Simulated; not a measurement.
# YAs, r2SCAN with spin-orbit coupling: a self-consistent calculation at fixed positions

Program: an electronic-structure code (development build), plane waves with its own PAW datasets. The cell is a known structure type with other elements put in, then strained and with its atoms displaced. It was generated, and needn't be a real material.

## Input

Lengths are in Å, energies in eV and positions fractional. Keys for the starting density, mixing and convergence are left out.

```yaml
crystal:
  lattice:
    - [-0.140978, 2.989446, 2.992816]
    - [2.900625, -0.002304, 2.854142]
    - [2.963579, 2.913726, -0.065258]
  atoms:
    - { symbol: "Y", position: [0.506435, 0.504124, 0.488833] }
    - { symbol: As, position: [0.990006, 0.000107, 0.008694] }
kpoints:
  mp_grid: { grid: [5, 5, 5], shift: [0.0, 0.5, 0.0] }
magnetization:
  noncollinear: true
  spin_orbit: true
scf:
  occupations: { method: fermi_dirac }
hamiltonian:
  pseudopotentials: { kind: paw_fr }
  xc: r2scan
basis:
  ecutwfc: 500
```

## Result

- Free energy: -8720.1805 eV per cell, -4360.0902 eV per atom (its zero depends on the PAW datasets)
- Energy extrapolated to zero smearing: -8720.1787 eV per cell
- Valence electrons: 26
- k-points at the start of the run: 63
- Spin: spinor wavefunctions, with every site's spin moment under 0.01 μB

Electrons near each atom are the smooth valence density's integral over a sphere (radii in Å: Y 1.40, As 1.40). The spheres may overlap, only waves up to 11 Å⁻¹ are summed, and the values aren't ionic charges.

| Atom | Electrons |
|---|---|
| Y 1 | 8.74 |
| As 2 | 14.25 |

Long-wave Fourier components of the smooth valence density, as the integral over the cell of the density times exp(-iG·r), in electrons:

| h k l | d, Å | Re | Im |
|---|---|---|---|
| 1 0 0 | 3.566 | 5.10 | 0.97 |
| 0 0 1 | 3.447 | 5.07 | -1.04 |
| 0 1 0 | 3.351 | 5.04 | 0.15 |
| 1 1 1 | 3.349 | 5.04 | 0.06 |
| 0 1 1 | 2.997 | 15.3 | -0.34 |
| 1 0 1 | 2.951 | 15.1 | 0.23 |
| 1 1 0 | 2.950 | 15.1 | 0.29 |
| 1 0 -1 | 2.178 | 11.0 | 0.54 |
| 1 -1 0 | 2.130 | 10.8 | 0.43 |
| 2 1 1 | 2.111 | 10.6 | 0.41 |
| 1 1 2 | 2.077 | 10.4 | -0.12 |
| 0 1 -1 | 2.062 | 10.3 | 0.10 |
| 1 2 1 | 2.034 | 10.2 | -0.01 |
| 1 -1 -1 | 1.854 | 4.00 | 0.98 |

This state isn't known to be the ground state.
